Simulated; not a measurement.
# EuAg3Sb2, a composed functional: a self-consistent calculation at fixed positions

Program: an electronic-structure code (development build), plane waves with its own PAW datasets. The cell is a crystal's, with a point defect. It was generated, and needn't be a real material.

## Input

Lengths are in Å, energies in eV and positions fractional. Keys for the starting density, mixing and convergence are left out.

```yaml
crystal:
  lattice:
    - [2.376514, 4.156524, 0.002071]
    - [-2.398777, 4.169378, -0.000123]
    - [0.011244, -2.773341, 8.366593]
  atoms:
    - { symbol: Eu, position: [0.903822, 0.011634, 0.961507], spin: 7.0 }
    - { symbol: Ag, position: [0.845693, 0.865194, 0.580095], spin: 0.0 }
    - { symbol: Ag, position: [0.391505, 0.390788, 0.27441], spin: 0.0 }
    - { symbol: Ag, position: [0.557832, 0.58393, 0.70587], spin: 0.0 }
    - { symbol: Sb, position: [0.254664, 0.228334, 0.759194], spin: 0.0 }
    - { symbol: Sb, position: [0.721646, 0.759267, 0.234866], spin: 0.0 }
kpoints:
  mp_grid: { grid: [5, 5, 2], shift: [0, 0, 0] }
magnetization:
  spin_polarized: true
scf:
  occupations: { method: fermi_dirac }
hamiltonian:
  pseudopotentials: { kind: paw }
  xc: { preset: r2scan0, exx: 0.37 }
basis:
  ecutwfc: 500
```

## Result

- Free energy: -44585.8994 eV per cell, -7430.9832 eV per atom (its zero depends on the PAW datasets)
- Energy extrapolated to zero smearing: -44585.8953 eV per cell
- Valence electrons: 104
- k-points at the start of the run: 26
- Spin: collinear
- Total spin moment of the cell: about 6.9 μB

Electrons near each atom are the smooth valence density's integral over a sphere (radii in Å: Eu 1.40, Ag 1.40, Sb 1.40). The spheres may overlap, only waves up to 11 Å⁻¹ are summed, and the values aren't ionic charges. The spin moments are the program's own, from other spheres that don't overlap.

| Atom | Electrons | Spin moment, μB |
|---|---|---|
| Eu 1 | 14.84 | 6.93 |
| Ag 2 | 17.99 | -0.01 |
| Ag 3 | 18.07 | 0.00 |
| Ag 4 | 18.13 | 0.00 |
| Sb 5 | 13.23 | -0.03 |
| Sb 6 | 13.13 | -0.02 |

Long-wave Fourier components of the smooth valence density, as its integral over the cell times exp(-iG·r), in electrons:

| h k l | d, Å | Re | Im |
|---|---|---|---|
| 0 0 1 | 8.367 | -6.22 | 11.9 |
| 0 0 2 | 4.184 | -30.5 | -11.3 |
| 1 1 -1 | 4.106 | -8.56 | -12.8 |
| 0 1 0 | 4.096 | -0.41 | 8.45 |
| 1 0 0 | 4.079 | -9.56 | 15.0 |
| 1 1 0 | 3.952 | -2.62 | 21.0 |
| 0 1 -1 | 3.942 | 8.46 | -18.2 |
| 1 0 -1 | 3.924 | 7.87 | -9.79 |
| 1 1 -2 | 3.468 | 17.0 | 6.30 |
| 0 1 1 | 3.462 | 6.90 | -3.17 |
| 1 0 1 | 3.453 | 5.91 | 1.87 |
| 1 1 1 | 3.205 | 22.4 | 0.48 |
| 0 1 -2 | 3.200 | 13.8 | 6.60 |
| 1 0 -2 | 3.189 | 19.3 | 13.9 |

This state isn't known to be the ground state.
